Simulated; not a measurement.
# Ni, PBE: a self-consistent calculation at fixed positions

Program: an electronic-structure code (development build), plane waves with its own PAW datasets. The cell is a known structure type with other elements put in, at an estimated volume. It was generated, and needn't be a real material.

## Input

Lengths are in Å, energies in eV and positions fractional. Keys for the starting density, mixing and convergence are left out.

```yaml
crystal:
  lattice:
    - [-1.420077, 1.420077, 1.420077]
    - [1.420077, -1.420077, 1.420077]
    - [1.420077, 1.420077, -1.420077]
  atoms:
    - { symbol: Ni, position: [0.0, 0.0, 0.0] }
kpoints:
  mp_grid: { grid: [9, 9, 9], shift: [0.5, 0.5, 0.5] }
magnetization:
  spin_polarized: false
scf:
  occupations: { method: fermi_dirac }
  lower_state_search: "off"
hamiltonian:
  pseudopotentials: { kind: paw }
  xc: pbe
basis:
  ecutwfc: 420
```

## Result

- Free energy: -5839.6191 eV per cell, -5839.6191 eV per atom (its zero depends on the PAW datasets)
- Energy extrapolated to zero smearing: -5839.5801 eV per cell
- Valence electrons: 18
- k-points at the start of the run: 35
- Spin: not polarised

Electrons near each atom are the smooth valence density's integral over a sphere (radii in Å: Ni 1.38). The spheres may overlap, only waves up to 11 Å⁻¹ are summed, and the values aren't ionic charges.

| Atom | Electrons |
|---|---|
| Ni 1 | 17.71 |

Long-wave Fourier components of the smooth valence density, as its integral over the cell times exp(-iG·r), in electrons:

| h k l | d, Å | Re | Im |
|---|---|---|---|
| 1 0 -1 | 2.008 | 10.5 | 0.00 |
| 1 -1 0 | 2.008 | 10.5 | 0.00 |
| 0 0 1 | 2.008 | 10.5 | 0.00 |
| 0 1 0 | 2.008 | 10.5 | 0.00 |
| 0 1 -1 | 2.008 | 10.5 | 0.00 |
| 1 0 0 | 2.008 | 10.5 | 0.00 |
| 1 1 -1 | 1.420 | 7.31 | 0.00 |
| 1 -1 1 | 1.420 | 7.31 | 0.00 |
| 1 -1 -1 | 1.420 | 7.31 | 0.00 |
| 2 -1 -1 | 1.159 | 5.28 | 0.00 |
| 0 2 -1 | 1.159 | 5.28 | 0.00 |
| 1 1 -2 | 1.159 | 5.28 | 0.00 |
| 2 0 -1 | 1.159 | 5.28 | 0.00 |
| 2 -1 0 | 1.159 | 5.28 | 0.00 |

This state isn't known to be the ground state.
